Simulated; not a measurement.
# H4Ti2Fe2, r2SCAN: a self-consistent calculation at fixed positions

Program: an electronic-structure code (development build), plane waves with its own PAW datasets. The cell matches entry 1525207 of the Crystallography Open Database, at 1.042 times its volume per atom.

## Input

Lengths are in Å, energies in eV and positions fractional. Keys for the starting density, mixing and convergence are left out.

```yaml
crystal:
  lattice:
    - [4.772628, 0.0, 0.0]
    - [-0.584404, 4.72548, 0.0]
    - [0.0, 0.0, 2.873917]
  atoms:
    - { symbol: H, position: [0.0, 0.0, 0.0] }
    - { symbol: Ti, position: [0.274, 0.231, 0.5] }
    - { symbol: Ti, position: [0.726, 0.769, 0.5] }
    - { symbol: H, position: [0.5, 0.0, 0.0] }
    - { symbol: H, position: [0.0, 0.5, 0.5] }
    - { symbol: H, position: [0.5, 0.5, 0.0] }
    - { symbol: Fe, position: [0.2, 0.736, 0.0] }
    - { symbol: Fe, position: [0.8, 0.264, 0.0] }
kpoints:
  mp_grid: { grid: [4, 4, 6], shift: [0.5, 0.0, 0.0] }
magnetization:
  spin_polarized: false
scf:
  occupations: { method: cold, width: 0.2242 }
  lower_state_search: "off"
hamiltonian:
  pseudopotentials: { kind: paw }
  xc: r2scan
basis:
  ecutwfc: 500
```

## Result

- Free energy: -14045.0132 eV per cell, -1755.6266 eV per atom (its zero depends on the PAW datasets)
- Energy extrapolated to zero smearing: -14045.0085 eV per cell
- Valence electrons: 60
- k-points at the start of the run: 32
- Spin: not polarised

Electrons near each atom are the smooth valence density's integral over a sphere (radii in Å: H 0.66, Ti 1.40, Fe 1.40). The spheres may overlap, only waves up to 11 Å⁻¹ are summed, and the values aren't ionic charges.

| Atom | Electrons |
|---|---|
| H 1 | 0.76 |
| Ti 2 | 10.99 |
| Ti 3 | 10.99 |
| H 4 | 0.71 |
| H 5 | 0.68 |
| H 6 | 0.68 |
| Fe 7 | 16.04 |
| Fe 8 | 16.04 |

Long-wave Fourier components of the smooth valence density, as its integral over the cell times exp(-iG·r), in electrons:

| h k l | d, Å | Re | Im |
|---|---|---|---|
| 1 0 0 | 4.737 | 5.73 | 0.00 |
| 0 1 0 | 4.726 | -0.15 | 0.00 |
| 1 -1 0 | 3.572 | -8.61 | 0.00 |
| 1 1 0 | 3.157 | 6.66 | 0.00 |
| 0 0 1 | 2.874 | 9.63 | 0.00 |
| 1 0 1 | 2.457 | 6.96 | 0.00 |
| 1 0 -1 | 2.457 | 6.96 | 0.00 |
| 0 1 1 | 2.455 | -2.13 | 0.00 |
| 0 1 -1 | 2.455 | -2.13 | 0.00 |
| 2 0 0 | 2.368 | -24.9 | 0.00 |
| 0 2 0 | 2.363 | -28.4 | 0.00 |
| 1 -1 1 | 2.239 | -27.7 | 0.00 |
| 1 -1 -1 | 2.239 | -27.7 | 0.00 |
| 2 -1 0 | 2.230 | -13.9 | 0.00 |

This state isn't known to be the ground state.
